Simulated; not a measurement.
# Mg2Cu4O6, a composed functional +U: a self-consistent calculation at fixed positions

Program: an electronic-structure code (development build), plane waves with its own PAW datasets. The cell is strained, with displaced atoms. It was generated, and needn't be a real material.

## Input

Lengths are in Å, energies in eV and positions fractional. Keys for the starting density, mixing and convergence are left out.

```yaml
crystal:
  lattice:
    - [3.891889, 0.045612, 0.054219]
    - [0.106619, 9.160547, -0.358459]
    - [0.04324, -0.122298, 3.135057]
  atoms:
    - { symbol: Mg, position: [0.24805, 0.267261, 0.387423] }
    - { symbol: Mg, position: [0.755008, 0.744509, 0.616886] }
    - { symbol: Cu, position: [0.767491, 0.088337, 0.843696], spin: 1.0 }
    - { symbol: Cu, position: [0.814399, 0.423234, 0.76924], spin: 1.0 }
    - { symbol: Cu, position: [0.292133, 0.914493, 0.185729], spin: -1.0 }
    - { symbol: Cu, position: [0.295789, 0.601445, 0.24663], spin: -1.0 }
    - { symbol: O, position: [0.749377, 0.24835, 0.412112] }
    - { symbol: O, position: [0.267255, 0.736374, 0.566813] }
    - { symbol: O, position: [0.289802, 0.101154, 0.83267] }
    - { symbol: O, position: [0.23236, 0.405553, 0.899576] }
    - { symbol: O, position: [0.816677, 0.921475, 0.13376] }
    - { symbol: O, position: [0.756996, 0.580492, 0.128793] }
kpoints:
  mp_grid: { grid: [5, 2, 6], shift: [0.5, 0.5, 0.5] }
magnetization:
  spin_polarized: true
scf:
  occupations: { method: fermi_dirac }
  lower_state_search: "off"
hamiltonian:
  pseudopotentials: { kind: paw }
  xc:
    exchange: { pbe: { weight: 1.0, kappa: 1.168, mu: 0.2799 } }
    correlation: { pbe: 1.0 }
  hubbard:
    projectors: all-electron-ortho-atomic
    sites: [{ species: Cu, l: d, u_eff: 2.26 }]
basis:
  ecutwfc: 420
```

## Result

- Free energy: -33920.5090 eV per cell, -2826.7091 eV per atom (its zero depends on the PAW datasets)
- Energy extrapolated to zero smearing: -33920.4595 eV per cell
- Valence electrons: 132
- k-points at the start of the run: 30
- Spin: collinear
- Total spin moment of the cell: about -1.5 μB

Electrons near each atom are the smooth valence density's integral over a sphere (radii in Å: Mg 1.40, Cu 1.40, O 0.95). The spheres may overlap, only waves up to 11 Å⁻¹ are summed, and the values aren't ionic charges. The spin moments are the program's own, from other spheres that don't overlap.

| Atom | Electrons | Spin moment, μB |
|---|---|---|
| Mg 1 | 10.11 | 0.00 |
| Mg 2 | 9.85 | 0.00 |
| Cu 3 | 19.28 | -0.01 |
| Cu 4 | 20.02 | -0.10 |
| Cu 5 | 18.93 | -0.40 |
| Cu 6 | 20.48 | -0.39 |
| O 7 | 5.77 | -0.02 |
| O 8 | 6.07 | -0.12 |
| O 9 | 5.72 | -0.08 |
| O 10 | 5.84 | -0.06 |
| O 11 | 5.76 | -0.08 |
| O 12 | 5.83 | -0.12 |

Long-wave Fourier components of the smooth valence density, as its integral over the cell times exp(-iG·r), in electrons:

| h k l | d, Å | Re | Im |
|---|---|---|---|
| 0 1 0 | 9.137 | -1.50 | 0.97 |
| 0 2 0 | 4.569 | 12.0 | -2.50 |
| 1 0 0 | 3.890 | 0.69 | -0.52 |
| 1 1 0 | 3.612 | 12.1 | -6.89 |
| 1 -1 0 | 3.547 | -19.5 | 7.77 |
| 0 0 1 | 3.127 | 9.22 | -1.86 |
| 0 3 0 | 3.046 | 4.82 | -0.48 |
| 0 1 -1 | 3.032 | -12.1 | -1.19 |
| 1 2 0 | 2.999 | 4.85 | 11.6 |
| 1 -2 0 | 2.926 | -0.61 | -2.04 |
| 0 1 1 | 2.890 | 31.0 | -3.81 |
| 0 2 -1 | 2.680 | 29.4 | -1.77 |
| 0 2 1 | 2.491 | 27.4 | 1.73 |
| 1 0 1 | 2.473 | -39.9 | 15.1 |

This state isn't known to be the ground state.
